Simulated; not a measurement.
# Tl4FeN8, r2SCAN: a self-consistent calculation at fixed positions

Program: an electronic-structure code (development build), plane waves with its own PAW datasets. The cell is a crystal's, with a point defect. It was generated, and needn't be a real material.

## Input

Lengths are in Å, energies in eV and positions fractional. Keys for the starting density, mixing and convergence are left out.

```yaml
crystal:
  lattice:
    - [5.216762, 3.148768, 0.000959]
    - [5.195075, -3.113068, -0.194824]
    - [0.292664, -0.244701, -8.239194]
  atoms:
    - { symbol: Tl, position: [0.986692, 0.015613, 0.999601] }
    - { symbol: Tl, position: [0.046783, 0.966116, 0.484634] }
    - { symbol: Tl, position: [0.333832, 0.325448, 0.827395] }
    - { symbol: Tl, position: [0.664944, 0.631085, 0.159459] }
    - { symbol: Fe, position: [0.686104, 0.672876, 0.684556] }
    - { symbol: "N", position: [0.643124, 0.770039, 0.489206] }
    - { symbol: "N", position: [0.274244, 0.348804, 0.515532] }
    - { symbol: "N", position: [0.806961, 0.304885, 0.687523] }
    - { symbol: "N", position: [0.653883, 0.199527, 0.286768] }
    - { symbol: "N", position: [0.881368, 0.710557, 0.776747] }
    - { symbol: "N", position: [0.281027, 0.152982, 0.230193] }
    - { symbol: "N", position: [0.374273, 0.82628, 0.785169] }
    - { symbol: "N", position: [0.253544, 0.584694, 0.213253] }
kpoints:
  mp_grid: { grid: [4, 4, 3], shift: [0.5, 0.0, 0.0] }
magnetization:
  spin_polarized: false
scf:
  occupations: { method: gaussian, width: 0.1266 }
  lower_state_search: "off"
hamiltonian:
  pseudopotentials: { kind: paw }
  xc: r2scan
basis:
  ecutwfc: 500
```

## Result

- Free energy: -53368.2120 eV per cell, -4105.2471 eV per atom (its zero depends on the PAW datasets)
- Energy extrapolated to zero smearing: -53368.1495 eV per cell
- Valence electrons: 108
- k-points at the start of the run: 24
- Spin: not polarised

Electrons near each atom are the smooth valence density's integral over a sphere (radii in Å: Tl 1.40, Fe 1.40, N 1.02). The spheres may overlap, only waves up to 11 Å⁻¹ are summed, and the values aren't ionic charges.

| Atom | Electrons |
|---|---|
| Tl 1 | 11.08 |
| Tl 2 | 11.02 |
| Tl 3 | 11.08 |
| Tl 4 | 11.10 |
| Fe 5 | 17.81 |
| N 6 | 4.63 |
| N 7 | 4.10 |
| N 8 | 4.38 |
| N 9 | 4.14 |
| N 10 | 4.98 |
| N 11 | 4.10 |
| N 12 | 4.45 |
| N 13 | 4.14 |

Long-wave Fourier components of the smooth valence density, as its integral over the cell times exp(-iG·r), in electrons:

| h k l | d, Å | Re | Im |
|---|---|---|---|
| 0 0 1 | 8.221 | -3.16 | 13.1 |
| 1 0 0 | 5.382 | -1.00 | 8.81 |
| 0 1 0 | 5.336 | -0.39 | 11.3 |
| 1 1 0 | 5.199 | -1.83 | -11.4 |
| 0 1 1 | 4.649 | -6.88 | -10.5 |
| 1 0 -1 | 4.554 | 5.76 | -2.99 |
| 1 1 1 | 4.506 | 7.60 | -7.65 |
| 1 0 1 | 4.453 | -4.50 | -4.95 |
| 0 1 -1 | 4.321 | 5.08 | 1.12 |
| 1 1 -1 | 4.290 | 0.32 | 13.9 |
| 0 0 2 | 4.110 | -13.3 | -9.49 |
| 0 1 2 | 3.390 | 35.3 | 6.75 |
| 1 1 2 | 3.313 | -1.53 | 8.73 |
| 1 0 -2 | 3.306 | 2.40 | -10.3 |

This state isn't known to be the ground state.
